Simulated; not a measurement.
# TmS2Li, r2SCAN +U with spin-orbit coupling: a self-consistent calculation at fixed positions

Program: an electronic-structure code (development build), plane waves with its own PAW datasets. The cell is a known structure type with other elements put in, then strained and with its atoms displaced. It was generated, and needn't be a real material.

## Input

Lengths are in Å, energies in eV and positions fractional. Keys for the starting density, mixing and convergence are left out.

```yaml
crystal:
  lattice:
    - [3.875446, 0.107258, -0.038264]
    - [-1.844835, 3.309299, 0.028793]
    - [-1.975949, 1.087517, 6.700856]
  atoms:
    - { symbol: Tm, position: [0.461946, 0.498571, 0.507336], spin: 2, spin_axis: [-0.27947, 0.15382, 0.94775] }
    - { symbol: S, position: [0.241985, 0.747781, 0.700122] }
    - { symbol: S, position: [0.777153, 0.249027, 0.284837] }
    - { symbol: Li, position: [0.956797, 0.995982, 0.983614] }
kpoints:
  mp_grid: { grid: [5, 5, 3], shift: [0.0, 0.0, 0.5] }
magnetization:
  noncollinear: true
  spin_orbit: true
scf:
  occupations: { method: fermi_dirac }
hamiltonian:
  pseudopotentials: { kind: paw_fr }
  xc: r2scan
  hubbard:
    projectors: all-electron-ortho-atomic
    sites: [{ species: Tm, l: f, u_eff: 5.76 }]
basis:
  ecutwfc: 500
```

## Result

- Free energy: -14923.3039 eV per cell, -3730.8260 eV per atom (its zero depends on the PAW datasets)
- Energy extrapolated to zero smearing: -14923.3039 eV per cell
- Valence electrons: 38
- k-points at the start of the run: 75
- Spin: spinor wavefunctions
- Total spin moment of the cell: about (-0.5, 0.3, 1.8) μB

Electrons near each atom are the smooth valence density's integral over a sphere (radii in Å: Tm 1.40, S 1.32, Li 1.40). The spheres may overlap, only waves up to 11 Å⁻¹ are summed, and the values aren't ionic charges. The spin moments are the program's own, under a smooth weight round each atom that overlaps its neighbours', so an atom can show some of a neighbour's spin and they needn't add up to the total.

| Atom | Electrons | Spin moment (x, y, z), μB |
|---|---|---|
| Tm 1 | 20.87 | -0.53, 0.30, 1.79 |
| S 2 | 5.56 | 0.00, 0.00, 0.01 |
| S 3 | 5.44 | 0.00, 0.00, 0.00 |
| Li 4 | 2.28 | 0.00, 0.00, 0.00 |

Eigenvalues of the Hubbard occupation matrices (spin and orbital together):

- Tm 1 4f: 0.01 0.02 1.00 1.00 1.00 1.00 1.00 1.00 1.00 1.00 1.00 1.00 1.00 1.00

Long-wave Fourier components of the smooth valence density, as its integral over the cell times exp(-iG·r), in electrons:

| h k l | d, Å | Re | Im |
|---|---|---|---|
| 0 0 1 | 6.677 | -21.0 | 1.03 |
| 1 0 0 | 3.379 | -13.6 | -3.48 |
| 0 0 2 | 3.339 | 12.8 | -1.67 |
| 0 1 0 | 3.309 | -14.6 | -0.09 |
| 1 0 -1 | 3.266 | 11.4 | 5.61 |
| 1 -1 -1 | 3.244 | -12.8 | -4.28 |
| 0 1 1 | 3.191 | 12.2 | -0.69 |
| 1 -1 0 | 3.095 | 11.5 | 4.51 |
| 1 0 1 | 2.814 | 20.8 | 3.44 |
| 0 1 -1 | 2.781 | 21.1 | 0.52 |
| 1 -1 -2 | 2.768 | 19.9 | 4.05 |
| 1 0 -2 | 2.628 | -10.2 | -4.83 |
| 0 1 2 | 2.583 | -10.4 | 1.77 |
| 1 -1 1 | 2.511 | -10.7 | -2.05 |

This state isn't known to be the ground state. An open f shell has many self-consistent states, and a run often ends in a higher one.
